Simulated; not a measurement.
# B2Lu, a composed functional: a self-consistent calculation at fixed positions

Program: an electronic-structure code (development build), plane waves with its own PAW datasets. The cell is strained, with displaced atoms. It was generated, and needn't be a real material.

## Input

Lengths are in Å, energies in eV and positions fractional. Keys for the starting density, mixing and convergence are left out.

```yaml
crystal:
  lattice:
    - [3.214296, -0.000875, 0.017197]
    - [-1.607906, 2.782327, -0.038245]
    - [0.019645, -0.039106, 3.642668]
  atoms:
    - { symbol: B, position: [0.307513, 0.674286, 0.543596] }
    - { symbol: B, position: [0.679878, 0.326438, 0.499702] }
    - { symbol: Lu, position: [0.010061, 0.981976, 0.963703] }
kpoints:
  mp_grid: { grid: [6, 6, 5], shift: [0.5, 0.0, 0.5] }
magnetization:
  spin_polarized: false
scf:
  occupations: { method: cold, width: 0.0205 }
  lower_state_search: "off"
hamiltonian:
  pseudopotentials: { kind: paw }
  xc:
    exchange: { pbe: { weight: 1.0, kappa: 0.899, mu: 0.2298 } }
    correlation: { pbe: { weight: 1.0, beta: 0.0414 } }
basis:
  ecutwfc: 420
```

## Result

- Free energy: -15082.7082 eV per cell, -5027.5694 eV per atom (its zero depends on the PAW datasets)
- Energy extrapolated to zero smearing: -15082.7082 eV per cell
- Valence electrons: 31
- k-points at the start of the run: 90
- Spin: not polarised

Electrons near each atom are the smooth valence density's integral over a sphere (radii in Å: B 1.15, Lu 1.40). The spheres may overlap, only waves up to 11 Å⁻¹ are summed, and the values aren't ionic charges.

| Atom | Electrons |
|---|---|
| B 1 | 3.21 |
| B 2 | 3.15 |
| Lu 3 | 23.37 |

Long-wave Fourier components of the smooth valence density, as the integral over the cell of the density times exp(-iG·r), in electrons:

| h k l | d, Å | Re | Im |
|---|---|---|---|
| 0 0 1 | 3.642 | 15.0 | 4.87 |
| 1 -1 0 | 2.784 | 14.5 | -2.96 |
| 1 0 0 | 2.783 | 15.4 | -1.09 |
| 0 1 0 | 2.781 | 15.1 | 1.87 |
| 0 1 -1 | 2.234 | 14.8 | -1.45 |
| 1 -1 1 | 2.233 | 14.7 | 0.62 |
| 1 0 -1 | 2.213 | 13.6 | -3.86 |
| 1 0 1 | 2.210 | 14.4 | 2.17 |
| 1 -1 -1 | 2.191 | 13.7 | -5.13 |
| 0 1 1 | 2.188 | 13.3 | 4.47 |
| 0 0 2 | 1.821 | 10.6 | 4.74 |
| 2 -1 0 | 1.607 | 9.43 | -2.23 |
| 1 -2 0 | 1.606 | 9.33 | -2.69 |
| 1 1 0 | 1.606 | 9.65 | 0.48 |

This state isn't known to be the ground state.
